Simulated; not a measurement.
# Ta4Se8Pb4Mo, PBE: a self-consistent calculation at fixed positions

Program: an electronic-structure code (development build), plane waves with its own PAW datasets. The cell is a crystal's, with a point defect. It was generated, and needn't be a real material.

## Input

Lengths are in Å, energies in eV and positions fractional. Keys for the starting density, mixing and convergence are left out.

```yaml
crystal:
  lattice:
    - [5.206301, 2.918929, 0.011319]
    - [-3.549848, 5.974657, 0.061223]
    - [-0.026219, 0.080937, 9.16202]
  atoms:
    - { symbol: Ta, position: [0.15089, 0.237768, 0.494913] }
    - { symbol: Ta, position: [0.174714, 0.722705, 0.48701] }
    - { symbol: Ta, position: [0.669903, 0.010653, 0.495226] }
    - { symbol: Ta, position: [0.655631, 0.498269, 0.491919] }
    - { symbol: Se, position: [0.00104, 0.978128, 0.306135] }
    - { symbol: Se, position: [0.003047, 0.488272, 0.323267] }
    - { symbol: Se, position: [0.482385, 0.236675, 0.312512] }
    - { symbol: Se, position: [0.506387, 0.753651, 0.319219] }
    - { symbol: Se, position: [0.001042, 0.985118, 0.690724] }
    - { symbol: Se, position: [0.994915, 0.503672, 0.685736] }
    - { symbol: Se, position: [0.502155, 0.238311, 0.689939] }
    - { symbol: Se, position: [0.524371, 0.754403, 0.673672] }
    - { symbol: Pb, position: [0.966086, 0.994534, 0.008738] }
    - { symbol: Pb, position: [0.972106, 0.494225, 0.012899] }
    - { symbol: Pb, position: [0.526497, 0.261928, 0.983535] }
    - { symbol: Pb, position: [0.484371, 0.741052, 0.993487] }
    - { symbol: Mo, position: [0.385349, 0.008427, 0.838712] }
kpoints:
  mp_grid: { grid: [3, 3, 2], shift: [0.0, 0.5, 0.5] }
magnetization:
  spin_polarized: false
scf:
  occupations: { method: fermi_dirac }
  lower_state_search: "off"
hamiltonian:
  pseudopotentials: { kind: paw }
  xc: pbe
basis:
  ecutwfc: 420
```

## Result

- Free energy: -136065.7396 eV per cell, -8003.8670 eV per atom (its zero depends on the PAW datasets)
- Energy extrapolated to zero smearing: -136065.5812 eV per cell
- Valence electrons: 250
- k-points at the start of the run: 9
- Spin: not polarised

Electrons near each atom are the smooth valence density's integral over a sphere (radii in Å: Ta 1.40, Se 1.40, Pb 1.40, Mo 1.40). The spheres may overlap, only waves up to 11 Å⁻¹ are summed, and the values aren't ionic charges.

| Atom | Electrons |
|---|---|
| Ta 1 | 11.20 |
| Ta 2 | 11.28 |
| Ta 3 | 11.29 |
| Ta 4 | 11.22 |
| Se 5 | 15.21 |
| Se 6 | 15.35 |
| Se 7 | 15.20 |
| Se 8 | 15.29 |
| Se 9 | 15.19 |
| Se 10 | 15.14 |
| Se 11 | 15.59 |
| Se 12 | 15.37 |
| Pb 13 | 12.05 |
| Pb 14 | 11.98 |
| Pb 15 | 12.29 |
| Pb 16 | 12.21 |
| Mo 17 | 13.42 |

Long-wave Fourier components of the smooth valence density, as its integral over the cell times exp(-iG·r), in electrons:

| h k l | d, Å | Re | Im |
|---|---|---|---|
| 0 0 1 | 9.161 | -37.8 | 8.86 |
| 0 1 0 | 6.947 | 12.6 | 1.05 |
| 1 0 0 | 5.967 | -8.93 | -1.20 |
| 0 1 1 | 5.584 | 7.87 | 7.87 |
| 0 1 -1 | 5.488 | 5.02 | -11.8 |
| 1 0 1 | 5.009 | -1.06 | -9.35 |
| 1 0 -1 | 4.990 | -6.10 | 9.91 |
| 1 -1 0 | 4.584 | -9.02 | -7.64 |
| 0 0 2 | 4.580 | 1.20 | 13.7 |
| 1 1 0 | 4.471 | -9.44 | -3.98 |
| 1 -1 -1 | 4.114 | -11.1 | 0.00 |
| 1 -1 1 | 4.085 | 4.60 | -12.3 |
| 1 1 1 | 4.042 | 6.32 | -9.21 |
| 1 1 -1 | 3.995 | -1.75 | 4.27 |

This state isn't known to be the ground state.
